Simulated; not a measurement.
# Si2Pt2Th, a composed functional: a self-consistent calculation at fixed positions

Program: an electronic-structure code (development build), plane waves with its own PAW datasets. The cell is strained, with displaced atoms. It was generated, and needn't be a real material.

## Input

Lengths are in Å, energies in eV and positions fractional. Keys for the starting density, mixing and convergence are left out.

```yaml
crystal:
  lattice:
    - [0.056052, 4.325994, -0.074812]
    - [4.251802, 0.056052, 0.066785]
    - [2.077142, 2.277036, -4.868384]
  atoms:
    - { symbol: Si, position: [0.378307, 0.364061, 0.256026] }
    - { symbol: Si, position: [0.615826, 0.603689, 0.746762] }
    - { symbol: Pt, position: [0.735437, 0.255529, 0.500593] }
    - { symbol: Pt, position: [0.273181, 0.762109, 0.499998] }
    - { symbol: Th, position: [0.005, 0.021666, 0.00022] }
kpoints:
  mp_grid: { grid: [5, 5, 4], shift: [0.5, 0.5, 0.5] }
magnetization:
  spin_polarized: false
scf:
  occupations: { method: fermi_dirac, width: 0.042 }
  lower_state_search: "off"
hamiltonian:
  pseudopotentials: { kind: paw }
  xc:
    exchange: { pbe: { weight: 1.0, kappa: 1.073, mu: 0.1157 } }
    correlation: lda
basis:
  ecutwfc: 420
```

## Result

- Free energy: -39297.4315 eV per cell, -7859.4863 eV per atom (its zero depends on the PAW datasets)
- Energy extrapolated to zero smearing: -39297.4238 eV per cell
- Valence electrons: 56
- k-points at the start of the run: 50
- Spin: not polarised

Electrons near each atom are the smooth valence density's integral over a sphere (radii in Å: Si 1.40, Pt 1.40, Th 1.40). The spheres may overlap, only waves up to 11 Å⁻¹ are summed, and the values aren't ionic charges.

| Atom | Electrons |
|---|---|
| Si 1 | 3.84 |
| Si 2 | 3.88 |
| Pt 3 | 17.34 |
| Pt 4 | 17.32 |
| Th 5 | 8.55 |

Long-wave Fourier components of the smooth valence density, as its integral over the cell times exp(-iG·r), in electrons:

| h k l | d, Å | Re | Im |
|---|---|---|---|
| 0 0 1 | 4.860 | -22.0 | 0.05 |
| 1 0 1 | 4.003 | 6.61 | -0.32 |
| 0 1 0 | 3.940 | 3.63 | -1.16 |
| 1 0 0 | 3.899 | -0.08 | -0.15 |
| 0 1 1 | 3.848 | 2.76 | -1.02 |
| 1 1 1 | 3.072 | -15.8 | 1.49 |
| 1 -1 0 | 2.990 | -15.8 | -0.42 |
| 1 0 2 | 2.638 | 1.71 | -0.03 |
| 0 1 -1 | 2.618 | 3.22 | -0.25 |
| 1 -1 1 | 2.602 | 21.3 | 0.80 |
| 1 1 2 | 2.599 | 21.0 | -2.11 |
| 1 1 0 | 2.594 | 21.2 | -1.98 |
| 1 0 -1 | 2.550 | 5.53 | -0.11 |
| 0 1 2 | 2.538 | 3.64 | -0.29 |

This state isn't known to be the ground state.
